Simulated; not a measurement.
# C6Mo4Ho4, r2SCAN: a self-consistent calculation at fixed positions

Program: an electronic-structure code (development build), plane waves with its own PAW datasets. The cell is strained, with displaced atoms. It was generated, and needn't be a real material.

## Input

Lengths are in Å, energies in eV and positions fractional. Keys for the starting density, mixing and convergence are left out.

```yaml
crystal:
  lattice:
    - [0.020053, 6.707254, -0.002471]
    - [5.857649, -1.659275, 0.02579]
    - [2.081144, 0.008253, -5.28891]
  atoms:
    - { symbol: C, position: [0.341396, 0.489055, 0.745699] }
    - { symbol: C, position: [0.857736, 0.448212, 0.75334] }
    - { symbol: C, position: [0.135764, 0.45486, 0.239616] }
    - { symbol: C, position: [0.621, 0.487418, 0.283812] }
    - { symbol: C, position: [0.973616, 0.002767, 0.039049] }
    - { symbol: C, position: [0.484081, 0.975831, 0.984904] }
    - { symbol: Mo, position: [0.062779, 0.330077, 0.646056] }
    - { symbol: Mo, position: [0.585531, 0.291102, 0.725008] }
    - { symbol: Mo, position: [0.382659, 0.727029, 0.316737] }
    - { symbol: Mo, position: [0.890912, 0.701507, 0.365619] }
    - { symbol: Ho, position: [0.204367, 0.786329, 0.820812] }
    - { symbol: Ho, position: [0.730793, 0.779016, 0.852711] }
    - { symbol: Ho, position: [0.30283, 0.210667, 0.238456] }
    - { symbol: Ho, position: [0.814182, 0.220534, 0.187016] }
kpoints:
  mp_grid: { grid: [3, 4, 4], shift: [0.5, 0.5, 0.5] }
magnetization:
  spin_polarized: false
scf:
  occupations: { method: fermi_dirac, width: 0.0136 }
  lower_state_search: standard
hamiltonian:
  pseudopotentials: { kind: paw }
  xc: r2scan
basis:
  ecutwfc: 500
```

## Result

- Free energy: -66690.5024 eV per cell, -4763.6073 eV per atom (its zero depends on the PAW datasets)
- Energy extrapolated to zero smearing: -66690.4761 eV per cell
- Valence electrons: 164
- k-points at the start of the run: 24
- Spin: not polarised

Electrons near each atom are the smooth valence density's integral over a sphere (radii in Å: C 1.06, Mo 1.40, Ho 1.40). The spheres may overlap, only waves up to 11 Å⁻¹ are summed, and the values aren't ionic charges.

| Atom | Electrons |
|---|---|
| C 1 | 3.74 |
| C 2 | 4.31 |
| C 3 | 3.90 |
| C 4 | 3.74 |
| C 5 | 3.80 |
| C 6 | 4.11 |
| Mo 7 | 13.13 |
| Mo 8 | 13.24 |
| Mo 9 | 12.86 |
| Mo 10 | 12.88 |
| Ho 11 | 19.10 |
| Ho 12 | 19.07 |
| Ho 13 | 19.19 |
| Ho 14 | 19.19 |

Long-wave Fourier components of the smooth valence density, as the integral over the cell of the density times exp(-iG·r), in electrons:

| h k l | d, Å | Re | Im |
|---|---|---|---|
| 1 0 0 | 6.422 | 5.53 | 1.00 |
| 0 1 0 | 5.465 | -5.16 | -0.85 |
| 0 0 1 | 5.298 | 12.0 | -3.07 |
| 1 -1 0 | 4.922 | -4.79 | -1.67 |
| 0 1 1 | 4.762 | -7.05 | 1.57 |
| 1 0 1 | 4.320 | -6.85 | 8.69 |
| 1 -1 -1 | 4.146 | -5.73 | 7.16 |
| 1 0 -1 | 3.887 | 0.76 | 6.07 |
| 1 1 0 | 3.671 | -1.22 | -1.00 |
| 1 1 1 | 3.569 | 0.35 | 3.99 |
| 0 1 -1 | 3.259 | 37.9 | 9.03 |
| 1 -1 1 | 3.234 | 3.40 | -2.91 |
| 2 0 0 | 3.211 | -31.3 | 12.1 |
| 2 -1 0 | 3.201 | -8.61 | 15.0 |

This state isn't known to be the ground state. Spin polarisation was switched off, and a magnetic state may lie much lower.
